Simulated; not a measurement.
# YB12Tl2Li6, a composed functional: a self-consistent calculation at fixed positions

Program: an electronic-structure code (development build), plane waves with its own PAW datasets. The cell is a stack of two films. It was generated, and needn't be a real material.

## Input

Lengths are in Å, energies in eV and positions fractional. Keys for the starting density, mixing and convergence are left out.

```yaml
crystal:
  lattice:
    - [5.154235, 0.023916, 0.01844]
    - [-2.597829, -4.477227, 0.00595]
    - [0.044812, -0.042567, 12.492001]
  atoms:
    - { symbol: "Y", position: [0.443614, 0.672373, 0.134752] }
    - { symbol: B, position: [0.09794, 0.355629, 0.328092] }
    - { symbol: B, position: [0.973485, 0.117539, 0.196168] }
    - { symbol: B, position: [0.305281, 0.122384, 0.199433] }
    - { symbol: B, position: [0.436943, 0.349755, 0.331481] }
    - { symbol: B, position: [0.081681, 0.65662, 0.332673] }
    - { symbol: B, position: [0.727525, 0.647945, 0.331487] }
    - { symbol: B, position: [0.519631, 0.210871, 0.075221] }
    - { symbol: B, position: [0.853591, 0.191629, 0.066369] }
    - { symbol: B, position: [0.428657, 0.005459, 0.327008] }
    - { symbol: B, position: [0.860452, 0.549911, 0.077474] }
    - { symbol: B, position: [0.986881, 0.765131, 0.19767] }
    - { symbol: B, position: [0.756129, 0.011291, 0.332443] }
    - { symbol: Tl, position: [0.093577, 0.070193, 0.448465] }
    - { symbol: Tl, position: [0.739676, 0.381619, 0.718869] }
    - { symbol: Li, position: [0.765419, 0.392906, 0.506806] }
    - { symbol: Li, position: [0.405074, 0.733464, 0.793006] }
    - { symbol: Li, position: [0.09706, 0.064325, 0.649898] }
    - { symbol: Li, position: [0.743828, 0.38274, 0.933029] }
    - { symbol: Li, position: [0.438828, 0.735146, 0.578234] }
    - { symbol: Li, position: [0.062132, 0.031658, 0.855164] }
kpoints:
  mp_grid: { grid: [4, 4, 2], shift: [0.0, 0.0, 0.0] }
magnetization:
  spin_polarized: false
scf:
  occupations: { method: fermi_dirac }
  lower_state_search: "off"
hamiltonian:
  pseudopotentials: { kind: paw }
  xc:
    exchange: { pbe: { weight: 1.0, kappa: 1.236, mu: 0.1226 } }
    correlation: { pbe: { weight: 1.0, beta: 0.074 } }
basis:
  ecutwfc: 420
```

## Result

- Free energy: -29377.6208 eV per cell, -1398.9343 eV per atom (its zero depends on the PAW datasets)
- Energy extrapolated to zero smearing: -29377.4988 eV per cell
- Valence electrons: 91
- k-points at the start of the run: 20
- Spin: not polarised

Electrons near each atom are the smooth valence density's integral over a sphere (radii in Å: Y 1.40, B 1.15, Tl 1.40, Li 1.40). The spheres may overlap, only waves up to 11 Å⁻¹ are summed, and the values aren't ionic charges.

| Atom | Electrons |
|---|---|
| Y 1 | 8.98 |
| B 2 | 3.48 |
| B 3 | 3.14 |
| B 4 | 3.26 |
| B 5 | 3.56 |
| B 6 | 3.26 |
| B 7 | 3.32 |
| B 8 | 2.97 |
| B 9 | 2.86 |
| B 10 | 3.22 |
| B 11 | 2.95 |
| B 12 | 3.11 |
| B 13 | 3.33 |
| Tl 14 | 11.83 |
| Tl 15 | 11.31 |
| Li 16 | 2.65 |
| Li 17 | 2.46 |
| Li 18 | 2.71 |
| Li 19 | 3.23 |
| Li 20 | 2.39 |
| Li 21 | 2.40 |

Long-wave Fourier components of the smooth valence density, as its integral over the cell times exp(-iG·r), in electrons:

| h k l | d, Å | Re | Im |
|---|---|---|---|
| 0 0 1 | 12.492 | -7.10 | -16.6 |
| 0 0 2 | 6.246 | -9.88 | -3.36 |
| 1 -1 0 | 4.482 | 3.69 | -5.94 |
| 0 1 0 | 4.465 | 0.16 | -8.16 |
| 1 0 0 | 4.446 | 3.89 | 4.38 |
| 1 -1 1 | 4.222 | -0.14 | -5.10 |
| 1 -1 -1 | 4.215 | -15.4 | 12.3 |
| 0 1 1 | 4.214 | -1.52 | -1.45 |
| 1 0 1 | 4.201 | -18.6 | 3.98 |
| 0 1 -1 | 4.195 | -13.6 | 11.3 |
| 1 0 -1 | 4.176 | 1.24 | 4.74 |
| 0 0 3 | 4.164 | -0.63 | -16.7 |
| 1 -1 2 | 3.646 | 8.91 | 7.34 |
| 0 1 2 | 3.644 | 10.6 | 5.15 |

This state isn't known to be the ground state.
